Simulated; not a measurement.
# Au2SnU, PBE: a self-consistent calculation at fixed positions

Program: an electronic-structure code (development build), plane waves with its own PAW datasets. The cell matches entry 1510466 of the Crystallography Open Database, at 1.003 times its volume per atom.

## Input

Lengths are in Å, energies in eV and positions fractional. Keys for the starting density, mixing and convergence are left out.

```yaml
crystal:
  lattice:
    - [0.0, 3.485289, 3.485289]
    - [3.485289, 0.0, 3.485289]
    - [3.485289, 3.485289, 0.0]
  atoms:
    - { symbol: Au, position: [0.25, 0.25, 0.25] }
    - { symbol: Au, position: [0.75, 0.75, 0.75] }
    - { symbol: Sn, position: [0.0, 0.0, 0.0] }
    - { symbol: U, position: [0.5, 0.5, 0.5] }
kpoints:
  mp_grid: { grid: [5, 5, 5], shift: [0.0, 0.0, 0.0] }
magnetization:
  spin_polarized: false
scf:
  occupations: { method: fermi_dirac }
  lower_state_search: "off"
hamiltonian:
  pseudopotentials: { kind: paw }
  xc: pbe
basis:
  ecutwfc: 420
```

## Result

- Free energy: -46414.2067 eV per cell, -11603.5517 eV per atom (its zero depends on the PAW datasets)
- Energy extrapolated to zero smearing: -46414.0537 eV per cell
- Valence electrons: 66
- k-points at the start of the run: 10
- Spin: not polarised

Electrons near each atom are the smooth valence density's integral over a sphere (radii in Å: Au 1.40, Sn 1.40, U 1.40). The spheres may overlap, only waves up to 11 Å⁻¹ are summed, and the values aren't ionic charges.

| Atom | Electrons |
|---|---|
| Au 1 | 17.96 |
| Au 2 | 17.96 |
| Sn 3 | 12.26 |
| U 4 | 10.88 |

Long-wave Fourier components of the smooth valence density, as the integral over the cell of the density times exp(-iG·r), in electrons:

| h k l | d, Å | Re | Im |
|---|---|---|---|
| 1 1 1 | 4.024 | 2.03 | 0.00 |
| 0 0 1 | 4.024 | 2.03 | 0.00 |
| 0 1 0 | 4.024 | 2.03 | 0.00 |
| 1 0 0 | 4.024 | 2.03 | 0.00 |
| 0 1 1 | 3.485 | -10.4 | 0.00 |
| 1 0 1 | 3.485 | -10.4 | 0.00 |
| 1 1 0 | 3.485 | -10.4 | 0.00 |
| 1 1 2 | 2.465 | 29.4 | 0.00 |
| 1 2 1 | 2.465 | 29.4 | 0.00 |
| 1 -1 0 | 2.465 | 29.4 | 0.00 |
| 2 1 1 | 2.465 | 29.4 | 0.00 |
| 0 1 -1 | 2.465 | 29.4 | 0.00 |
| 1 0 -1 | 2.465 | 29.4 | 0.00 |
| 1 2 2 | 2.102 | 3.14 | 0.00 |

This state isn't known to be the ground state.
